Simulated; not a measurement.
# Si4Rh4Lu4, LDA: a self-consistent calculation at fixed positions

Program: an electronic-structure code (development build), plane waves with its own PAW datasets. The cell is a known structure type with other elements put in, at an estimated volume. It was generated, and needn't be a real material.

## Input

Lengths are in Å, energies in eV and positions fractional. Keys for the starting density, mixing and convergence are left out.

```yaml
crystal:
  lattice:
    - [6.744057, 0.0, 0.0]
    - [0.0, 4.221043, 0.0]
    - [0.0, 0.0, 7.501963]
  atoms:
    - { symbol: Si, position: [0.788, 0.25, 0.607] }
    - { symbol: Si, position: [0.712, 0.75, 0.107] }
    - { symbol: Si, position: [0.288, 0.25, 0.893] }
    - { symbol: Si, position: [0.212, 0.75, 0.393] }
    - { symbol: Rh, position: [0.155, 0.25, 0.561] }
    - { symbol: Rh, position: [0.345, 0.75, 0.061] }
    - { symbol: Rh, position: [0.655, 0.25, 0.939] }
    - { symbol: Rh, position: [0.845, 0.75, 0.439] }
    - { symbol: Lu, position: [0.506, 0.25, 0.301] }
    - { symbol: Lu, position: [0.994, 0.75, 0.801] }
    - { symbol: Lu, position: [0.006, 0.25, 0.199] }
    - { symbol: Lu, position: [0.494, 0.75, 0.699] }
kpoints:
  mp_grid: { grid: [3, 4, 3], shift: [0.5, 0.5, 0.5] }
magnetization:
  spin_polarized: false
scf:
  occupations: { method: fermi_dirac }
  lower_state_search: "off"
hamiltonian:
  pseudopotentials: { kind: paw }
  xc: lda
basis:
  ecutwfc: 420
```

## Result

- Free energy: -85534.0071 eV per cell, -7127.8339 eV per atom (its zero depends on the PAW datasets)
- Energy extrapolated to zero smearing: -85533.9188 eV per cell
- Valence electrons: 184
- k-points at the start of the run: 8
- Spin: not polarised

Electrons near each atom are the smooth valence density's integral over a sphere (radii in Å: Si 1.40, Rh 1.40, Lu 1.40). The spheres may overlap, only waves up to 11 Å⁻¹ are summed, and the values aren't ionic charges.

| Atom | Electrons |
|---|---|
| Si 1 | 3.57 |
| Si 2 | 3.57 |
| Si 3 | 3.57 |
| Si 4 | 3.57 |
| Rh 5 | 16.41 |
| Rh 6 | 16.41 |
| Rh 7 | 16.41 |
| Rh 8 | 16.41 |
| Lu 9 | 22.97 |
| Lu 10 | 22.97 |
| Lu 11 | 22.97 |
| Lu 12 | 22.97 |

Long-wave Fourier components of the smooth valence density, as its integral over the cell times exp(-iG·r), in electrons:

| h k l | d, Å | Re | Im |
|---|---|---|---|
| 1 0 1 | 5.015 | -4.80 | 0.00 |
| 1 0 -1 | 5.015 | -4.80 | 0.00 |
| 0 0 2 | 3.751 | -24.0 | 0.00 |
| 0 1 1 | 3.679 | -49.6 | 0.00 |
| 0 1 -1 | 3.679 | 49.6 | 0.00 |
| 2 0 0 | 3.372 | 50.5 | 0.00 |
| 1 0 2 | 3.278 | -22.8 | 0.00 |
| 1 0 -2 | 3.278 | 22.8 | 0.00 |
| 1 1 1 | 3.229 | 30.1 | 0.00 |
| 1 1 -1 | 3.229 | 30.1 | 0.00 |
| 1 -1 1 | 3.229 | -30.1 | 0.00 |
| 1 -1 -1 | 3.229 | -30.1 | 0.00 |
| 2 0 1 | 3.076 | 8.87 | 0.00 |
| 2 0 -1 | 3.076 | -8.87 | 0.00 |

This state isn't known to be the ground state.
